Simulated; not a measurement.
# Cr6Os2, r2SCAN: a self-consistent calculation at fixed positions

Program: an electronic-structure code (development build), plane waves with its own PAW datasets. The cell matches entry 1525450 of the Crystallography Open Database, at 1.010 times its volume per atom.

## Input

Lengths are in Å, energies in eV and positions fractional. Keys for the starting density, mixing and convergence are left out.

```yaml
crystal:
  lattice:
    - [4.692936, 0.0, 0.0]
    - [0.0, 4.692936, 0.0]
    - [0.0, 0.0, 4.692936]
  atoms:
    - { symbol: Cr, position: [0.25, 0.0, 0.5] }
    - { symbol: Cr, position: [0.5, 0.75, 0.0] }
    - { symbol: Cr, position: [0.75, 0.0, 0.5] }
    - { symbol: Cr, position: [0.5, 0.25, 0.0] }
    - { symbol: Cr, position: [0.0, 0.5, 0.75] }
    - { symbol: Cr, position: [0.0, 0.5, 0.25] }
    - { symbol: Os, position: [0.0, 0.0, 0.0] }
    - { symbol: Os, position: [0.5, 0.5, 0.5] }
kpoints:
  mp_grid: { grid: [4, 4, 4], shift: [0.0, 0.0, 0.0] }
magnetization:
  spin_polarized: false
scf:
  occupations: { method: fermi_dirac, width: 0.0125 }
  lower_state_search: "off"
hamiltonian:
  pseudopotentials: { kind: paw }
  xc: r2scan
basis:
  ecutwfc: 500
```

## Result

- Free energy: -43089.4196 eV per cell, -5386.1774 eV per atom (its zero depends on the PAW datasets)
- Energy extrapolated to zero smearing: -43089.4173 eV per cell
- Valence electrons: 116
- k-points at the start of the run: 10
- Spin: not polarised

Electrons near each atom are the smooth valence density's integral over a sphere (radii in Å: Cr 1.40, Os 1.40). The spheres may overlap, only waves up to 11 Å⁻¹ are summed, and the values aren't ionic charges.

| Atom | Electrons |
|---|---|
| Cr 1 | 13.83 |
| Cr 2 | 13.83 |
| Cr 3 | 13.83 |
| Cr 4 | 13.83 |
| Cr 5 | 13.83 |
| Cr 6 | 13.83 |
| Os 7 | 15.13 |
| Os 8 | 15.13 |

Long-wave Fourier components of the smooth valence density, as its integral over the cell times exp(-iG·r), in electrons:

| h k l | d, Å | Re | Im |
|---|---|---|---|
| 0 1 1 | 3.318 | -0.04 | 0.00 |
| 0 1 -1 | 3.318 | -0.04 | 0.00 |
| 1 0 1 | 3.318 | -0.04 | 0.00 |
| 1 0 -1 | 3.318 | -0.04 | 0.00 |
| 1 1 0 | 3.318 | -0.04 | 0.00 |
| 1 -1 0 | 3.318 | -0.04 | 0.00 |
| 0 0 2 | 2.346 | 28.9 | 0.00 |
| 0 2 0 | 2.346 | 28.9 | 0.00 |
| 2 0 0 | 2.346 | 28.9 | 0.00 |
| 0 1 2 | 2.099 | 27.5 | 0.00 |
| 0 1 -2 | 2.099 | 27.5 | 0.00 |
| 0 2 1 | 2.099 | -27.5 | 0.00 |
| 0 2 -1 | 2.099 | -27.5 | 0.00 |
| 1 0 2 | 2.099 | -27.5 | 0.00 |

This state isn't known to be the ground state.
